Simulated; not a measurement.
# Bi2K2O12, a composed functional: a self-consistent calculation at fixed positions

Program: an electronic-structure code (development build), plane waves with its own PAW datasets. The cell is a known structure type with other elements put in, at an estimated volume. It was generated, and needn't be a real material.

## Input

Lengths are in Å, energies in eV and positions fractional. Keys for the starting density, mixing and convergence are left out.

```yaml
crystal:
  lattice:
    - [4.957163, 0.0, 0.0]
    - [0.0, 4.957163, 0.0]
    - [0.0, 0.0, 9.511934]
  atoms:
    - { symbol: Bi, position: [0.0, 0.0, 0.25] }
    - { symbol: Bi, position: [0.0, 0.0, 0.75] }
    - { symbol: K, position: [0.5, 0.5, 0.0] }
    - { symbol: K, position: [0.5, 0.5, 0.5] }
    - { symbol: O, position: [0.29, 0.71, 0.25] }
    - { symbol: O, position: [0.71, 0.71, 0.75] }
    - { symbol: O, position: [0.71, 0.29, 0.25] }
    - { symbol: O, position: [0.29, 0.29, 0.75] }
    - { symbol: O, position: [0.28, 0.13, 0.11] }
    - { symbol: O, position: [0.13, 0.72, 0.89] }
    - { symbol: O, position: [0.72, 0.87, 0.11] }
    - { symbol: O, position: [0.87, 0.28, 0.89] }
    - { symbol: O, position: [0.72, 0.13, 0.61] }
    - { symbol: O, position: [0.87, 0.72, 0.39] }
    - { symbol: O, position: [0.28, 0.87, 0.61] }
    - { symbol: O, position: [0.13, 0.28, 0.39] }
kpoints:
  mp_grid: { grid: [4, 4, 2], shift: [0.5, 0.5, 0.0] }
magnetization:
  spin_polarized: false
scf:
  occupations: { method: fermi_dirac }
  lower_state_search: "off"
hamiltonian:
  pseudopotentials: { kind: paw }
  xc: { exchange: r2scan, correlation: pbesol }
basis:
  ecutwfc: 500
```

## Result

- Free energy: -34739.6464 eV per cell, -2171.2279 eV per atom (its zero depends on the PAW datasets)
- Energy extrapolated to zero smearing: -34739.3016 eV per cell
- Valence electrons: 120
- k-points at the start of the run: 6
- Spin: not polarised

Electrons near each atom are the smooth valence density's integral over a sphere (radii in Å: Bi 1.40, K 1.40, O 0.95). The spheres may overlap, only waves up to 11 Å⁻¹ are summed, and the values aren't ionic charges.

| Atom | Electrons |
|---|---|
| Bi 1 | 13.42 |
| Bi 2 | 13.42 |
| K 3 | 8.00 |
| K 4 | 8.00 |
| O 5 | 5.39 |
| O 6 | 5.39 |
| O 7 | 5.39 |
| O 8 | 5.39 |
| O 9 | 5.43 |
| O 10 | 5.43 |
| O 11 | 5.43 |
| O 12 | 5.43 |
| O 13 | 5.43 |
| O 14 | 5.43 |
| O 15 | 5.43 |
| O 16 | 5.43 |

Long-wave Fourier components of the smooth valence density, as its integral over the cell times exp(-iG·r), in electrons:

| h k l | d, Å | Re | Im |
|---|---|---|---|
| 0 1 0 | 4.957 | 13.6 | 0.00 |
| 1 0 0 | 4.957 | 13.6 | 0.00 |
| 0 0 2 | 4.756 | -21.3 | 0.00 |
| 1 1 0 | 3.505 | 25.8 | 0.00 |
| 1 -1 0 | 3.505 | 25.8 | 0.00 |
| 0 1 2 | 3.432 | -22.4 | -16.1 |
| 0 1 -2 | 3.432 | -22.4 | 16.1 |
| 1 0 2 | 3.432 | -22.4 | 16.1 |
| 1 0 -2 | 3.432 | -22.4 | -16.1 |
| 1 1 1 | 3.289 | 0.00 | -0.38 |
| 1 1 -1 | 3.289 | 0.00 | 0.38 |
| 1 -1 1 | 3.289 | 0.00 | 0.38 |
| 1 -1 -1 | 3.289 | 0.00 | -0.38 |
| 1 1 2 | 2.822 | -6.96 | 0.00 |

This state isn't known to be the ground state.
